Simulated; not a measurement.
# P2Tl2O8, r2SCAN: a self-consistent calculation at fixed positions

Program: an electronic-structure code (development build), plane waves with its own PAW datasets. The cell is a known structure type with other elements put in, at an estimated volume, with no exact symmetry. It was generated, and needn't be a real material.

## Input

Lengths are in Å, energies in eV and positions fractional. Keys for the starting density, mixing and convergence are left out.

```yaml
crystal:
  lattice:
    - [2.68302063, 3.96585205, 0.00143882]
    - [2.68989, -3.97047926, -0.01089707]
    - [0.01239684, -0.01089007, -7.01085195]
  atoms:
    - { symbol: P, position: [0.36838, 0.661586, 0.742796] }
    - { symbol: P, position: [0.664915, 0.360818, 0.262707] }
    - { symbol: Tl, position: [0.991367, 0.998541, 0.002753] }
    - { symbol: Tl, position: [0.005936, 0.999245, 0.490707] }
    - { symbol: O, position: [0.736597, 0.765018, 0.748495] }
    - { symbol: O, position: [0.284302, 0.229763, 0.251644] }
    - { symbol: O, position: [0.755129, 0.708325, 0.237969] }
    - { symbol: O, position: [0.211176, 0.295512, 0.750737] }
    - { symbol: O, position: [0.245436, 0.744256, 0.930571] }
    - { symbol: O, position: [0.731062, 0.232528, 0.442992] }
    - { symbol: O, position: [0.739687, 0.232797, 0.060548] }
    - { symbol: O, position: [0.260543, 0.756945, 0.567184] }
kpoints:
  mp_grid: { grid: [4, 4, 3], shift: [0.5, 0.5, 0.5] }
magnetization:
  spin_polarized: false
scf:
  occupations: { method: fermi_dirac }
  lower_state_search: "off"
hamiltonian:
  pseudopotentials: { kind: paw }
  xc: r2scan
basis:
  ecutwfc: 500
```

## Result

- Free energy: -28982.5832 eV per cell, -2415.2153 eV per atom (its zero depends on the PAW datasets)
- Energy extrapolated to zero smearing: -28982.5832 eV per cell
- Valence electrons: 84
- k-points at the start of the run: 24
- Spin: not polarised

Electrons near each atom are the smooth valence density's integral over a sphere (radii in Å: P 1.39, Tl 1.40, O 0.95). The spheres may overlap, only waves up to 11 Å⁻¹ are summed, and the values aren't ionic charges.

| Atom | Electrons |
|---|---|
| P 1 | 9.09 |
| P 2 | 8.70 |
| Tl 3 | 11.51 |
| Tl 4 | 11.44 |
| O 5 | 5.83 |
| O 6 | 5.82 |
| O 7 | 5.91 |
| O 8 | 5.85 |
| O 9 | 5.92 |
| O 10 | 5.99 |
| O 11 | 5.86 |
| O 12 | 6.03 |

Long-wave Fourier components of the smooth valence density, as the integral over the cell of the density times exp(-iG·r), in electrons:

| h k l | d, Å | Re | Im |
|---|---|---|---|
| 0 0 1 | 7.011 | -0.12 | -0.12 |
| 0 1 0 | 4.453 | 14.8 | 0.42 |
| 1 0 0 | 4.446 | 13.9 | 0.59 |
| 1 -1 0 | 3.968 | 14.3 | 0.72 |
| 0 1 1 | 3.767 | -12.0 | -0.66 |
| 1 0 1 | 3.756 | 12.2 | 2.06 |
| 1 0 -1 | 3.752 | -10.4 | 0.04 |
| 0 1 -1 | 3.751 | 11.3 | 1.55 |
| 0 0 2 | 3.505 | 5.86 | 0.01 |
| 1 -1 -1 | 3.458 | 10.4 | 2.09 |
| 1 -1 1 | 3.449 | -9.55 | -0.46 |
| 0 1 2 | 2.761 | 16.9 | -0.31 |
| 1 0 2 | 2.754 | 14.2 | 1.13 |
| 1 0 -2 | 2.751 | 12.5 | -0.12 |

This state isn't known to be the ground state.
